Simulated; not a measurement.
# Cd2Ge2Cr4S8, a composed functional: a self-consistent calculation at fixed positions

Program: an electronic-structure code (development build), plane waves with its own PAW datasets. The cell is a known structure type with other elements put in, then strained and with its atoms displaced. It was generated, and needn't be a real material.

## Input

Lengths are in Å, energies in eV and positions fractional. Keys for the starting density, mixing and convergence are left out.

```yaml
crystal:
  lattice:
    - [7.712705, -0.024927, -0.008756]
    - [-0.022067, 6.750305, -0.138727]
    - [-0.007207, -0.128986, 6.422801]
  atoms:
    - { symbol: Cd, position: [0.98878, 0.884351, 0.382725] }
    - { symbol: Cd, position: [0.486603, 0.126253, 0.850047] }
    - { symbol: Ge, position: [0.475976, 0.833145, 0.359904] }
    - { symbol: Ge, position: [0.042043, 0.202449, 0.884883] }
    - { symbol: Cr, position: [0.740721, 0.672684, 0.88503] }
    - { symbol: Cr, position: [0.729563, 0.312392, 0.386662] }
    - { symbol: Cr, position: [0.232182, 0.637386, 0.885866] }
    - { symbol: Cr, position: [0.277194, 0.348845, 0.370603] }
    - { symbol: S, position: [0.999558, 0.889745, 0.766394] }
    - { symbol: S, position: [0.497582, 0.142128, 0.275994] }
    - { symbol: S, position: [0.703148, 0.694048, 0.247733] }
    - { symbol: S, position: [0.765238, 0.32404, 0.725318] }
    - { symbol: S, position: [0.282643, 0.668025, 0.251845] }
    - { symbol: S, position: [0.222446, 0.312035, 0.755364] }
    - { symbol: S, position: [0.488121, 0.812502, 0.752265] }
    - { symbol: S, position: [0.007205, 0.211178, 0.223538] }
kpoints:
  mp_grid: { grid: [3, 3, 3], shift: [0.5, 0.5, 0.5] }
magnetization:
  spin_polarized: false
scf:
  occupations: { method: gaussian, width: 0.1125 }
  lower_state_search: "off"
hamiltonian:
  pseudopotentials: { kind: paw }
  xc: { exchange: rpbe, correlation: lda }
basis:
  ecutwfc: 420
```

## Result

- Free energy: -46309.2475 eV per cell, -2894.3280 eV per atom (its zero depends on the PAW datasets)
- Energy extrapolated to zero smearing: -46309.1569 eV per cell
- Valence electrons: 172
- k-points at the start of the run: 14
- Spin: not polarised

Electrons near each atom are the smooth valence density's integral over a sphere (radii in Å: Cd 1.40, Ge 1.40, Cr 1.40, S 1.32). The spheres may overlap, only waves up to 11 Å⁻¹ are summed, and the values aren't ionic charges.

| Atom | Electrons |
|---|---|
| Cd 1 | 18.74 |
| Cd 2 | 18.94 |
| Ge 3 | 13.79 |
| Ge 4 | 14.00 |
| Cr 5 | 13.16 |
| Cr 6 | 13.41 |
| Cr 7 | 13.21 |
| Cr 8 | 13.34 |
| S 9 | 5.49 |
| S 10 | 5.70 |
| S 11 | 5.59 |
| S 12 | 5.48 |
| S 13 | 5.82 |
| S 14 | 6.14 |
| S 15 | 5.63 |
| S 16 | 5.56 |

Long-wave Fourier components of the smooth valence density, as its integral over the cell times exp(-iG·r), in electrons:

| h k l | d, Å | Re | Im |
|---|---|---|---|
| 1 0 0 | 7.713 | -4.70 | -6.16 |
| 0 1 0 | 6.746 | 11.7 | -4.19 |
| 0 0 1 | 6.419 | -0.60 | 0.42 |
| 1 -1 0 | 5.094 | 3.59 | 2.42 |
| 1 1 0 | 5.061 | -3.61 | 3.08 |
| 1 0 -1 | 4.940 | -3.19 | -2.41 |
| 1 0 1 | 4.928 | 0.11 | -6.65 |
| 0 1 -1 | 4.747 | -12.0 | 0.40 |
| 0 1 1 | 4.559 | 2.09 | -0.69 |
| 1 -1 1 | 4.048 | 0.26 | -1.72 |
| 1 1 -1 | 4.038 | -17.9 | 7.91 |
| 1 -1 -1 | 3.935 | -7.53 | 11.2 |
| 1 1 1 | 3.914 | -14.7 | -19.8 |
| 2 0 0 | 3.856 | 9.48 | -1.08 |

This state isn't known to be the ground state.
